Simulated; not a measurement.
# Al2LuSi2, PBE: a self-consistent calculation at fixed positions

Program: an electronic-structure code (development build), plane waves with its own PAW datasets. The cell is a known structure type with other elements put in, at an estimated volume. It was generated, and needn't be a real material.

## Input

Lengths are in Å, energies in eV and positions fractional. Keys for the starting density, mixing and convergence are left out.

```yaml
crystal:
  lattice:
    - [4.143261, 0.0, 0.0]
    - [-2.071631, 3.588174, 0.0]
    - [0.0, 0.0, 6.588383]
  atoms:
    - { symbol: Al, position: [0.3333, 0.6667, 0.6415] }
    - { symbol: Al, position: [0.6667, 0.3333, 0.3585] }
    - { symbol: Lu, position: [0.0, 0.0, 0.0] }
    - { symbol: Si, position: [0.3333, 0.6667, 0.25137] }
    - { symbol: Si, position: [0.6667, 0.3333, 0.74863] }
kpoints:
  mp_grid: { grid: [5, 5, 3], shift: [0.0, 0.0, 0.5] }
magnetization:
  spin_polarized: false
scf:
  occupations: { method: gaussian, width: 0.1592 }
  lower_state_search: "off"
hamiltonian:
  pseudopotentials: { kind: paw }
  xc: pbe
basis:
  ecutwfc: 420
```

## Result

- Free energy: -17080.6724 eV per cell, -3416.1345 eV per atom (its zero depends on the PAW datasets)
- Energy extrapolated to zero smearing: -17080.6597 eV per cell
- Valence electrons: 39
- k-points at the start of the run: 24
- Spin: not polarised

Electrons near each atom are the smooth valence density's integral over a sphere (radii in Å: Al 1.40, Lu 1.40, Si 1.40). The spheres may overlap, only waves up to 11 Å⁻¹ are summed, and the values aren't ionic charges.

| Atom | Electrons |
|---|---|
| Al 1 | 2.19 |
| Al 2 | 2.19 |
| Lu 3 | 22.88 |
| Si 4 | 3.54 |
| Si 5 | 3.54 |

Long-wave Fourier components of the smooth valence density, as its integral over the cell times exp(-iG·r), in electrons:

| h k l | d, Å | Re | Im |
|---|---|---|---|
| 0 0 1 | 6.588 | 19.9 | 0.00 |
| 0 1 0 | 3.588 | 16.2 | 0.00 |
| 1 0 0 | 3.588 | 16.2 | 0.00 |
| 1 -1 0 | 3.588 | 16.2 | 0.00 |
| 0 0 2 | 3.294 | 14.9 | 0.00 |
| 1 0 1 | 3.151 | 16.6 | 0.00 |
| 1 0 -1 | 3.151 | 19.4 | 0.00 |
| 0 1 1 | 3.151 | 19.4 | 0.00 |
| 0 1 -1 | 3.151 | 16.6 | 0.00 |
| 1 -1 1 | 3.151 | 19.4 | 0.00 |
| 1 -1 -1 | 3.151 | 16.6 | 0.00 |
| 0 1 2 | 2.427 | 15.4 | 0.00 |
| 0 1 -2 | 2.427 | 15.3 | 0.00 |
| 1 0 2 | 2.427 | 15.3 | 0.00 |

This state isn't known to be the ground state.
